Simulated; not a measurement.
# Bi2Nd2Cs2Se6, a composed functional: a self-consistent calculation at fixed positions

Program: an electronic-structure code (development build), plane waves with its own PAW datasets. The cell is a known structure type with other elements put in, then strained and with its atoms displaced. It was generated, and needn't be a real material.

## Input

Lengths are in Å, energies in eV and positions fractional. Keys for the starting density, mixing and convergence are left out.

```yaml
crystal:
  lattice:
    - [4.355124, 0.019103, -0.002776]
    - [2.142681, -8.04081, 0.080686]
    - [0.007195, 0.116507, -11.041215]
  atoms:
    - { symbol: Bi, position: [0.444748, 0.10747, 0.767343] }
    - { symbol: Bi, position: [0.518823, 0.955747, 0.248375] }
    - { symbol: Nd, position: [0.974775, 0.012808, 0.015058] }
    - { symbol: Nd, position: [0.046018, 0.000757, 0.459673] }
    - { symbol: Cs, position: [0.734443, 0.539767, 0.74714] }
    - { symbol: Cs, position: [0.305119, 0.492709, 0.240292] }
    - { symbol: Se, position: [0.382917, 0.268471, 0.969795] }
    - { symbol: Se, position: [0.674154, 0.726059, 0.456635] }
    - { symbol: Se, position: [0.633149, 0.778341, 0.075345] }
    - { symbol: Se, position: [0.405169, 0.207537, 0.509861] }
    - { symbol: Se, position: [0.994853, 0.886764, 0.739345] }
    - { symbol: Se, position: [0.991218, 0.10832, 0.250753] }
kpoints:
  mp_grid: { grid: [4, 3, 2], shift: [0.5, 0.5, 0.0] }
magnetization:
  spin_polarized: false
scf:
  occupations: { method: methfessel_paxton, width: 0.0249 }
  lower_state_search: "off"
hamiltonian:
  pseudopotentials: { kind: paw }
  xc: { exchange: { pbe: 0.15, b88: 0.85 }, correlation: pbe }
basis:
  ecutwfc: 420
```

## Result

- Free energy: -83832.4305 eV per cell, -6986.0359 eV per atom (its zero depends on the PAW datasets)
- Energy extrapolated to zero smearing: -83832.4303 eV per cell
- Valence electrons: 172
- k-points at the start of the run: 12
- Spin: not polarised

Electrons near each atom are the smooth valence density's integral over a sphere (radii in Å: Bi 1.40, Nd 1.40, Cs 1.40, Se 1.40). The spheres may overlap, only waves up to 11 Å⁻¹ are summed, and the values aren't ionic charges.

| Atom | Electrons |
|---|---|
| Bi 1 | 12.88 |
| Bi 2 | 13.28 |
| Nd 3 | 11.63 |
| Nd 4 | 11.75 |
| Cs 5 | 6.69 |
| Cs 6 | 6.71 |
| Se 7 | 15.10 |
| Se 8 | 14.98 |
| Se 9 | 15.27 |
| Se 10 | 15.10 |
| Se 11 | 15.04 |
| Se 12 | 15.62 |

Long-wave Fourier components of the smooth valence density, as its integral over the cell times exp(-iG·r), in electrons:

| h k l | d, Å | Re | Im |
|---|---|---|---|
| 0 0 1 | 11.039 | -0.24 | -12.0 |
| 0 1 0 | 8.049 | 59.0 | -3.63 |
| 0 1 -1 | 6.569 | -5.36 | 3.33 |
| 0 1 1 | 6.441 | 3.97 | -10.8 |
| 0 0 2 | 5.520 | 3.57 | 2.28 |
| 0 1 -2 | 4.597 | -19.1 | -4.81 |
| 0 1 2 | 4.509 | 0.42 | -4.52 |
| 1 0 0 | 4.213 | -13.9 | 3.16 |
| 1 1 0 | 4.195 | -20.7 | 5.34 |
| 0 2 0 | 4.024 | -5.95 | -10.7 |
| 1 0 1 | 3.945 | 2.51 | 1.08 |
| 1 0 -1 | 3.928 | -7.13 | -2.49 |
| 1 1 -1 | 3.927 | 21.5 | 6.21 |
| 1 1 1 | 3.916 | -18.2 | 6.63 |

This state isn't known to be the ground state.
